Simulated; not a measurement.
# Tl3P3Ti3, PBE with spin-orbit coupling: a self-consistent calculation at fixed positions

Program: an electronic-structure code (development build), plane waves with its own PAW datasets. The cell is a known structure type with other elements put in, at an estimated volume. It was generated, and needn't be a real material.

## Input

Lengths are in Å, energies in eV and positions fractional. Keys for the starting density, mixing and convergence are left out.

```yaml
crystal:
  lattice:
    - [7.25214, 0.0, 0.0]
    - [-3.62607, 6.280538, 0.0]
    - [0.0, 0.0, 3.727716]
  atoms:
    - { symbol: Tl, position: [0.2536, 0.0, 0.0] }
    - { symbol: Tl, position: [0.7464, 0.7464, 0.0] }
    - { symbol: Tl, position: [0.0, 0.2536, 0.0] }
    - { symbol: P, position: [0.3333, 0.6667, 0.0] }
    - { symbol: P, position: [0.6667, 0.3333, 0.0] }
    - { symbol: Ti, position: [0.5937, 0.0, 0.5] }
    - { symbol: Ti, position: [0.4063, 0.4063, 0.5] }
    - { symbol: Ti, position: [0.0, 0.5937, 0.5] }
    - { symbol: P, position: [0.0, 0.0, 0.5] }
kpoints:
  mp_grid: { grid: [3, 3, 5], shift: [0.0, 0.0, 0.5] }
magnetization:
  noncollinear: true
  spin_orbit: true
scf:
  occupations: { method: fermi_dirac }
hamiltonian:
  pseudopotentials: { kind: paw_fr }
  xc: pbe
basis:
  ecutwfc: 420
```

## Result

- Free energy: -44203.8350 eV per cell, -4911.5372 eV per atom (its zero depends on the PAW datasets)
- Energy extrapolated to zero smearing: -44203.6773 eV per cell
- Valence electrons: 90
- k-points at the start of the run: 12
- Spin: spinor wavefunctions, with every site's spin moment under 0.01 μB

Electrons near each atom are the smooth valence density's integral over a sphere (radii in Å: Tl 1.40, P 1.39, Ti 1.40). The spheres may overlap, only waves up to 11 Å⁻¹ are summed, and the values aren't ionic charges.

| Atom | Electrons |
|---|---|
| Tl 1 | 11.55 |
| Tl 2 | 11.55 |
| Tl 3 | 11.55 |
| P 4 | 4.47 |
| P 5 | 4.47 |
| Ti 6 | 10.59 |
| Ti 7 | 10.59 |
| Ti 8 | 10.59 |
| P 9 | 4.77 |

Long-wave Fourier components of the smooth valence density, as its integral over the cell times exp(-iG·r), in electrons:

| h k l | d, Å | Re | Im |
|---|---|---|---|
| 0 1 0 | 6.280 | 3.56 | 0.00 |
| 1 0 0 | 6.280 | 3.56 | 0.00 |
| 1 -1 0 | 6.280 | 3.56 | 0.00 |
| 0 0 1 | 3.728 | 2.58 | 0.00 |
| 1 1 0 | 3.626 | -11.8 | -0.05 |
| 2 -1 0 | 3.626 | -11.8 | 0.05 |
| 1 -2 0 | 3.626 | -11.8 | -0.05 |
| 0 1 1 | 3.206 | 8.02 | 0.00 |
| 0 1 -1 | 3.206 | 8.02 | 0.00 |
| 1 0 1 | 3.206 | 8.02 | 0.00 |
| 1 0 -1 | 3.206 | 8.02 | 0.00 |
| 1 -1 1 | 3.206 | 8.02 | 0.00 |
| 1 -1 -1 | 3.206 | 8.02 | 0.00 |
| 0 2 0 | 3.140 | 6.02 | 0.00 |

This state isn't known to be the ground state.
